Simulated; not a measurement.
# Ag4Ta2Se8K2, r2SCAN: a self-consistent calculation at fixed positions

Program: an electronic-structure code (development build), plane waves with its own PAW datasets. The cell is a slab in vacuum. It was generated, and needn't be a real material.

## Input

Lengths are in Å, energies in eV and positions fractional. Keys for the starting density, mixing and convergence are left out.

```yaml
crystal:
  lattice:
    - [5.42691, 0.0, 0.0]
    - [0.151965, -7.786501, 0.0]
    - [0.0, 0.0, 25.32258885]
  atoms:
    - { symbol: Ag, position: [0.158398, 0.72717, 0.58496179] }
    - { symbol: Ag, position: [0.168105, 0.227406, 0.4199442] }
    - { symbol: Ta, position: [0.650047, 0.724321, 0.5870858] }
    - { symbol: Ta, position: [0.64144, 0.227184, 0.41351227] }
    - { symbol: Se, position: [0.895182, 0.725643, 0.66433132] }
    - { symbol: Se, position: [0.914375, 0.250333, 0.33566868] }
    - { symbol: K, position: [0.896412, 0.745775, 0.36563131] }
    - { symbol: K, position: [0.903906, 0.225892, 0.64662218] }
    - { symbol: Se, position: [0.895492, 0.732898, 0.50463731] }
    - { symbol: Se, position: [0.893899, 0.230783, 0.49723895] }
    - { symbol: Ag, position: [0.627741, 0.989381, 0.50369877] }
    - { symbol: Ag, position: [0.64915, 0.496157, 0.5023525] }
    - { symbol: Se, position: [0.402472, 0.974978, 0.58668298] }
    - { symbol: Se, position: [0.417843, 0.979857, 0.41835181] }
    - { symbol: Se, position: [0.380904, 0.468666, 0.58730157] }
    - { symbol: Se, position: [0.415477, 0.489454, 0.4132801] }
kpoints:
  mp_grid: { grid: [4, 3, 1], shift: [0.5, 0.0, 0.0] }
magnetization:
  spin_polarized: false
scf:
  occupations: { method: fermi_dirac }
  lower_state_search: "off"
hamiltonian:
  pseudopotentials: { kind: paw }
  xc: r2scan
efield:
  axis: 3
  dipole_correction: true
basis:
  ecutwfc: 500
```

## Result

- Free energy: -97222.1011 eV per cell, -6076.3813 eV per atom (its zero depends on the PAW datasets)
- Energy extrapolated to zero smearing: -97222.1010 eV per cell
- Valence electrons: 248
- k-points at the start of the run: 6
- Spin: not polarised

Electrons near each atom are the smooth valence density's integral over a sphere (radii in Å: Ag 1.40, Ta 1.40, Se 1.40, K 1.40). The spheres may overlap, only waves up to 11 Å⁻¹ are summed, and the values aren't ionic charges.

| Atom | Electrons |
|---|---|
| Ag 1 | 18.64 |
| Ag 2 | 18.56 |
| Ta 3 | 11.52 |
| Ta 4 | 11.53 |
| Se 5 | 15.21 |
| Se 6 | 15.09 |
| K 7 | 7.78 |
| K 8 | 7.78 |
| Se 9 | 15.45 |
| Se 10 | 15.37 |
| Ag 11 | 18.49 |
| Ag 12 | 18.45 |
| Se 13 | 15.42 |
| Se 14 | 15.49 |
| Se 15 | 15.27 |
| Se 16 | 15.29 |

Long-wave Fourier components of the smooth valence density, as its integral over the cell times exp(-iG·r), in electrons:

| h k l | d, Å | Re | Im |
|---|---|---|---|
| 0 0 1 | 25.323 | -206 | 2.35 |
| 0 0 2 | 12.661 | 110 | -2.71 |
| 0 0 3 | 8.441 | -18.0 | 0.98 |
| 0 1 0 | 7.787 | -1.46 | 0.96 |
| 0 1 1 | 7.443 | -42.5 | -5.79 |
| 0 1 -1 | 7.443 | 43.2 | 3.46 |
| 0 1 2 | 6.633 | 61.9 | 8.33 |
| 0 1 -2 | 6.633 | -58.1 | -5.96 |
| 0 0 4 | 6.331 | -27.5 | 1.02 |
| 0 1 3 | 5.723 | -51.7 | -7.23 |
| 0 1 -3 | 5.723 | 45.2 | 6.98 |
| 1 0 0 | 5.426 | -5.95 | 22.9 |
| 1 0 1 | 5.306 | 15.5 | -16.7 |
| 1 0 -1 | 5.306 | 15.0 | -18.9 |

This state isn't known to be the ground state.
